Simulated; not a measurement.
# Se6Yb2Nd2, PBE: a self-consistent calculation at fixed positions

Program: an electronic-structure code (development build), plane waves with its own PAW datasets. The cell matches entry 1532902 of the Crystallography Open Database, at 0.993 times its volume per atom.

## Input

Lengths are in Å, energies in eV and positions fractional. Keys for the starting density, mixing and convergence are left out.

```yaml
crystal:
  lattice:
    - [3.992685, 0.0, 0.0]
    - [1.996343, -6.50913, 0.0]
    - [0.0, 0.0, -9.837282]
  atoms:
    - { symbol: Se, position: [0.088, 0.824, 0.75] }
    - { symbol: Se, position: [0.912, 0.176, 0.25] }
    - { symbol: Yb, position: [0.0, 0.0, 0.0] }
    - { symbol: Yb, position: [0.0, 0.0, 0.5] }
    - { symbol: Se, position: [0.35551, 0.28898, 0.9366] }
    - { symbol: Se, position: [0.64449, 0.71102, 0.4366] }
    - { symbol: Se, position: [0.64449, 0.71102, 0.0634] }
    - { symbol: Se, position: [0.35551, 0.28898, 0.5634] }
    - { symbol: Nd, position: [0.74853, 0.50294, 0.75] }
    - { symbol: Nd, position: [0.25147, 0.49706, 0.25] }
kpoints:
  mp_grid: { grid: [5, 3, 2], shift: [0.5, 0.5, 0.5] }
magnetization:
  spin_polarized: false
scf:
  occupations: { method: fermi_dirac }
  lower_state_search: "off"
hamiltonian:
  pseudopotentials: { kind: paw }
  xc: pbe
basis:
  ecutwfc: 420
```

## Result

- Free energy: -75080.5437 eV per cell, -7508.0544 eV per atom (its zero depends on the PAW datasets)
- Energy extrapolated to zero smearing: -75079.8320 eV per cell
- Valence electrons: 172
- k-points at the start of the run: 8
- Spin: not polarised

Electrons near each atom are the smooth valence density's integral over a sphere (radii in Å: Se 1.40, Yb 1.40, Nd 1.40). The spheres may overlap, only waves up to 11 Å⁻¹ are summed, and the values aren't ionic charges.

| Atom | Electrons |
|---|---|
| Se 1 | 15.15 |
| Se 2 | 15.15 |
| Yb 3 | 22.09 |
| Yb 4 | 22.09 |
| Se 5 | 15.07 |
| Se 6 | 15.07 |
| Se 7 | 15.07 |
| Se 8 | 15.07 |
| Nd 9 | 11.42 |
| Nd 10 | 11.42 |

Long-wave Fourier components of the smooth valence density, as its integral over the cell times exp(-iG·r), in electrons:

| h k l | d, Å | Re | Im |
|---|---|---|---|
| 0 1 0 | 6.509 | 19.3 | 0.00 |
| 0 1 1 | 5.428 | -4.41 | 0.00 |
| 0 1 -1 | 5.428 | 4.41 | 0.00 |
| 0 0 2 | 4.919 | 31.3 | 0.00 |
| 0 1 2 | 3.924 | 34.6 | 0.00 |
| 0 1 -2 | 3.924 | 34.6 | 0.00 |
| 1 1 0 | 3.817 | 27.3 | 0.00 |
| 1 0 0 | 3.817 | 27.3 | 0.00 |
| 1 0 1 | 3.559 | 11.8 | 0.00 |
| 1 0 -1 | 3.559 | -11.8 | 0.00 |
| 1 1 1 | 3.559 | -11.8 | 0.00 |
| 1 1 -1 | 3.559 | 11.8 | 0.00 |
| 0 2 0 | 3.255 | -5.65 | 0.00 |
| 0 2 1 | 3.090 | -25.4 | 0.00 |

This state isn't known to be the ground state.
